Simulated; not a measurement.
# La2Au8P6, PBE: a self-consistent calculation at fixed positions

Program: an electronic-structure code (development build), plane waves with its own PAW datasets. The cell is a slab in vacuum. It was generated, and needn't be a real material.

## Input

Lengths are in Å, energies in eV and positions fractional. Keys for the starting density, mixing and convergence are left out.

```yaml
crystal:
  lattice:
    - [6.302348, 0.0, 0.0]
    - [0.004911, -6.306081, 0.0]
    - [0.0, 0.0, 25.06708516]
  atoms:
    - { symbol: La, position: [0.262149, 0.247757, 0.42059157] }
    - { symbol: La, position: [0.754877, 0.77131, 0.40731612] }
    - { symbol: Au, position: [0.028897, 0.497275, 0.63219001] }
    - { symbol: Au, position: [0.46741, 0.469724, 0.62977612] }
    - { symbol: Au, position: [0.4899, 0.018867, 0.62589849] }
    - { symbol: Au, position: [0.026106, 0.000575, 0.63376092] }
    - { symbol: Au, position: [0.993906, 0.996205, 0.51849548] }
    - { symbol: Au, position: [0.510368, 0.96978, 0.51448898] }
    - { symbol: Au, position: [0.515809, 0.536132, 0.5207108] }
    - { symbol: Au, position: [0.98638, 0.500243, 0.51898865] }
    - { symbol: P, position: [0.251725, 0.748045, 0.36818611] }
    - { symbol: P, position: [0.746796, 0.250745, 0.36623908] }
    - { symbol: P, position: [0.747508, 0.255351, 0.46466378] }
    - { symbol: P, position: [0.241293, 0.740273, 0.4616206] }
    - { symbol: P, position: [0.258499, 0.259419, 0.56643677] }
    - { symbol: P, position: [0.746542, 0.733505, 0.58211889] }
kpoints:
  mp_grid: { grid: [3, 3, 1], shift: [0.0, 0.0, 0.0] }
magnetization:
  spin_polarized: false
scf:
  occupations: { method: fermi_dirac }
hamiltonian:
  pseudopotentials: { kind: paw }
  xc: pbe
basis:
  ecutwfc: 420
```

## Result

- Free energy: -122229.4748 eV per cell, -7639.3422 eV per atom (its zero depends on the PAW datasets)
- Energy extrapolated to zero smearing: -122229.3673 eV per cell
- Valence electrons: 204
- k-points at the start of the run: 5
- Spin: not polarised

Electrons near each atom are the smooth valence density's integral over a sphere (radii in Å: La 1.40, Au 1.40, P 1.39). The spheres may overlap, only waves up to 11 Å⁻¹ are summed, and the values aren't ionic charges.

| Atom | Electrons |
|---|---|
| La 1 | 8.08 |
| La 2 | 8.07 |
| Au 3 | 17.73 |
| Au 4 | 17.79 |
| Au 5 | 17.74 |
| Au 6 | 17.66 |
| Au 7 | 17.84 |
| Au 8 | 17.91 |
| Au 9 | 17.97 |
| Au 10 | 17.91 |
| P 11 | 4.27 |
| P 12 | 4.20 |
| P 13 | 4.46 |
| P 14 | 4.54 |
| P 15 | 4.59 |
| P 16 | 4.51 |

Long-wave Fourier components of the smooth valence density, as its integral over the cell times exp(-iG·r), in electrons:

| h k l | d, Å | Re | Im |
|---|---|---|---|
| 0 0 1 | 25.067 | -170 | 47.5 |
| 0 0 2 | 12.534 | 89.4 | -66.1 |
| 0 0 3 | 8.356 | -11.9 | 47.6 |
| 0 1 0 | 6.306 | 0.52 | 1.74 |
| 1 0 0 | 6.302 | -0.69 | -5.45 |
| 0 0 4 | 6.267 | -20.7 | -9.50 |
| 0 1 1 | 6.115 | 2.75 | -4.40 |
| 0 1 -1 | 6.115 | -3.95 | -1.41 |
| 1 0 1 | 6.112 | 8.50 | 3.69 |
| 1 0 -1 | 6.112 | -5.78 | 1.68 |
| 0 1 2 | 5.633 | -3.25 | 7.92 |
| 0 1 -2 | 5.633 | 4.72 | 3.11 |
| 1 0 2 | 5.631 | -11.3 | 3.26 |
| 1 0 -2 | 5.631 | 6.54 | 4.03 |

This state isn't known to be the ground state.
